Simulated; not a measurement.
# PbS, a composed functional: a self-consistent calculation at fixed positions

Program: an electronic-structure code (development build), plane waves with its own PAW datasets. The system is an isolated atom, molecule or cluster in a periodic box.

## Input

Lengths are in Å, energies in eV and positions fractional. Keys for the starting density, mixing and convergence are left out.

```yaml
crystal:
  lattice:
    - [11.871995, 0.0, 0.0]
    - [0.0, 11.871995, 0.0]
    - [0.0, 0.0, 11.871995]
  atoms:
    - { symbol: Pb, position: [0.5, 0.5, 0.340222981], spin: 0.5 }
    - { symbol: S, position: [0.5, 0.5, 0.659777019], spin: 0.5 }
kpoints:
  mp_grid: { grid: [1, 1, 1], shift: [0, 0, 0] }
magnetization:
  spin_polarized: true
scf:
  occupations: { method: fermi_dirac }
hamiltonian:
  pseudopotentials: { kind: paw }
  xc:
    exchange: hjs_pbesol
    correlation: pbesol
    exx: { coeff: 0.347, omega: 0.172 }
basis:
  ecutwfc: 420
total_charge: -1
```

## Result

- Free energy: -12704.7996 eV per cell, -6352.3998 eV per atom (its zero depends on the PAW datasets)
- Energy extrapolated to zero smearing: -12704.7995 eV per cell
- Valence electrons: 21
- k-points at the start of the run: 1
- Spin: collinear
- Total spin moment of the cell: about 3.0 μB

Electrons near each atom are the smooth valence density's integral over a sphere (radii in Å: Pb 1.40, S 1.32). The spheres may overlap, only waves up to 11 Å⁻¹ are summed, and the values aren't ionic charges. The spin moments are the program's own, from other spheres that don't overlap.

| Atom | Electrons | Spin moment, μB |
|---|---|---|
| Pb 1 | 11.86 | 1.02 |
| S 2 | 4.92 | 0.88 |

Long-wave Fourier components of the smooth valence density, as its integral over the cell times exp(-iG·r), in electrons:

| h k l | d, Å | Re | Im |
|---|---|---|---|
| 0 0 1 | 11.872 | -10.6 | -6.19 |
| 0 1 0 | 11.872 | -19.8 | 0.00 |
| 1 0 0 | 11.872 | -19.7 | 0.00 |
| 0 1 1 | 8.395 | 10.0 | 5.86 |
| 0 1 -1 | 8.395 | 10.0 | -5.86 |
| 1 0 1 | 8.395 | 9.99 | 5.93 |
| 1 0 -1 | 8.395 | 9.99 | -5.93 |
| 1 1 0 | 8.395 | 18.6 | 0.00 |
| 1 -1 0 | 8.395 | 18.6 | 0.00 |
| 1 1 1 | 6.854 | -9.47 | -5.65 |
| 1 1 -1 | 6.854 | -9.47 | 5.64 |
| 1 -1 1 | 6.854 | -9.47 | -5.65 |
| 1 -1 -1 | 6.854 | -9.47 | 5.65 |
| 0 0 2 | 5.936 | -7.28 | 6.07 |

A later search on this cell and these settings reached a state 32 meV per atom lower, so the state above isn't the ground state.
